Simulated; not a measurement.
# YbGe2Al2, PBE0: a self-consistent calculation at fixed positions

Program: an electronic-structure code (development build), plane waves with its own PAW datasets. The cell is strained, with displaced atoms. It was generated, and needn't be a real material.

## Input

Lengths are in Å, energies in eV and positions fractional. Keys for the starting density, mixing and convergence are left out.

```yaml
crystal:
  lattice:
    - [1.996043, 3.48187, -0.040502]
    - [-2.168474, 3.581422, 0.074812]
    - [-0.195059, 0.033508, 7.215301]
  atoms:
    - { symbol: Yb, position: [0.960799, 0.047444, 0.991975] }
    - { symbol: Ge, position: [0.312892, 0.296981, 0.239019] }
    - { symbol: Ge, position: [0.695641, 0.661943, 0.7393] }
    - { symbol: Al, position: [0.288941, 0.388174, 0.625218] }
    - { symbol: Al, position: [0.683408, 0.665861, 0.351672] }
kpoints:
  mp_grid: { grid: [3, 3, 2], shift: [0, 0, 0] }
magnetization:
  spin_polarized: false
scf:
  occupations: { method: fermi_dirac }
hamiltonian:
  pseudopotentials: { kind: paw }
  xc: pbe0
basis:
  ecutwfc: 420
```

## Result

The hybrid ran on the mesh above. Its free energy and density were then corrected to a 5×5×3 mesh, by adding the change that a PBE run showed between the two meshes.

- Free energy: -23460.7433 eV per cell, -4692.1487 eV per atom (its zero depends on the PAW datasets)
- Valence electrons: 58
- k-points at the start of the run: 10
- Spin: not polarised

Electrons near each atom are the smooth valence density's integral over a sphere (radii in Å: Yb 1.40, Ge 1.40, Al 1.40). The spheres may overlap, only waves up to 11 Å⁻¹ are summed, and the values aren't ionic charges.

| Atom | Electrons |
|---|---|
| Yb 1 | 22.13 |
| Ge 2 | 13.22 |
| Ge 3 | 13.23 |
| Al 4 | 2.14 |
| Al 5 | 2.10 |

Long-wave Fourier components of the smooth valence density, as its integral over the cell times exp(-iG·r), in electrons:

| h k l | d, Å | Re | Im |
|---|---|---|---|
| 0 0 1 | 7.207 | 19.2 | 0.91 |
| 0 1 0 | 3.659 | 7.45 | -6.36 |
| 0 0 2 | 3.603 | -3.50 | -1.14 |
| 1 1 0 | 3.529 | 2.24 | -2.40 |
| 1 0 0 | 3.509 | 9.29 | 4.55 |
| 0 1 1 | 3.333 | -0.11 | -8.13 |
| 1 0 -1 | 3.208 | 34.9 | 1.53 |
| 0 1 -1 | 3.196 | 34.2 | -4.69 |
| 1 1 1 | 3.179 | 30.8 | 2.41 |
| 1 1 -1 | 3.160 | 3.80 | -2.39 |
| 1 0 1 | 3.103 | -1.43 | 4.33 |
| 0 1 2 | 2.636 | 21.8 | -1.01 |
| 1 0 -2 | 2.568 | 21.4 | 1.12 |
| 1 1 2 | 2.531 | 27.0 | 3.65 |

This state isn't known to be the ground state.
